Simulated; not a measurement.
# Se2, PBE: a self-consistent calculation at fixed positions

Program: an electronic-structure code (development build), plane waves with its own PAW datasets. The system is an isolated atom, molecule or cluster in a periodic box.

## Input

Lengths are in Å, energies in eV and positions fractional. Keys for the starting density, mixing and convergence are left out.

```yaml
crystal:
  lattice:
    - [8.338811, 0.0, 0.0]
    - [0.0, 6.497455, 0.0]
    - [0.0, 0.0, 6.131414]
  atoms:
    - { symbol: Se, position: [0.674506, 0.109087, 0.064313] }
    - { symbol: Se, position: [0.3903, 0.125473, 0.944222] }
kpoints:
  mp_grid: { grid: [1, 1, 1], shift: [0.0, 0.0, 0.0] }
magnetization:
  spin_polarized: false
scf:
  occupations: { method: fermi_dirac }
  lower_state_search: "off"
hamiltonian:
  pseudopotentials: { kind: paw }
  xc: pbe
basis:
  ecutwfc: 420
```

## Result

- Free energy: -10936.0200 eV per cell, -5468.0100 eV per atom (its zero depends on the PAW datasets)
- Energy extrapolated to zero smearing: -10935.8814 eV per cell
- Valence electrons: 32
- k-points at the start of the run: 1
- Spin: not polarised

Electrons near each atom are the smooth valence density's integral over a sphere (radii in Å: Se 1.40). The spheres may overlap, only waves up to 11 Å⁻¹ are summed, and the values aren't ionic charges.

| Atom | Electrons |
|---|---|
| Se 1 | 14.63 |
| Se 2 | 14.63 |

Long-wave Fourier components of the smooth valence density, as its integral over the cell times exp(-iG·r), in electrons:

| h k l | d, Å | Re | Im |
|---|---|---|---|
| 1 0 0 | 8.339 | -18.6 | 3.84 |
| 0 1 0 | 6.497 | 21.4 | -19.4 |
| 0 0 1 | 6.131 | 26.6 | -0.71 |
| 1 1 0 | 5.125 | -10.8 | 14.8 |
| 1 -1 0 | 5.125 | -13.9 | -8.21 |
| 1 0 1 | 4.940 | -7.94 | 1.86 |
| 1 0 -1 | 4.940 | -23.2 | 4.14 |
| 0 1 1 | 4.459 | 17.9 | -17.1 |
| 0 1 -1 | 4.459 | 18.1 | -15.5 |
| 2 0 0 | 4.169 | -4.93 | 2.13 |
| 1 1 1 | 3.932 | -4.93 | 7.16 |
| 1 1 -1 | 3.932 | -13.6 | 17.6 |
| 1 -1 1 | 3.932 | -5.46 | -3.03 |
| 1 -1 -1 | 3.932 | -17.8 | -11.2 |

This state isn't known to be the ground state.
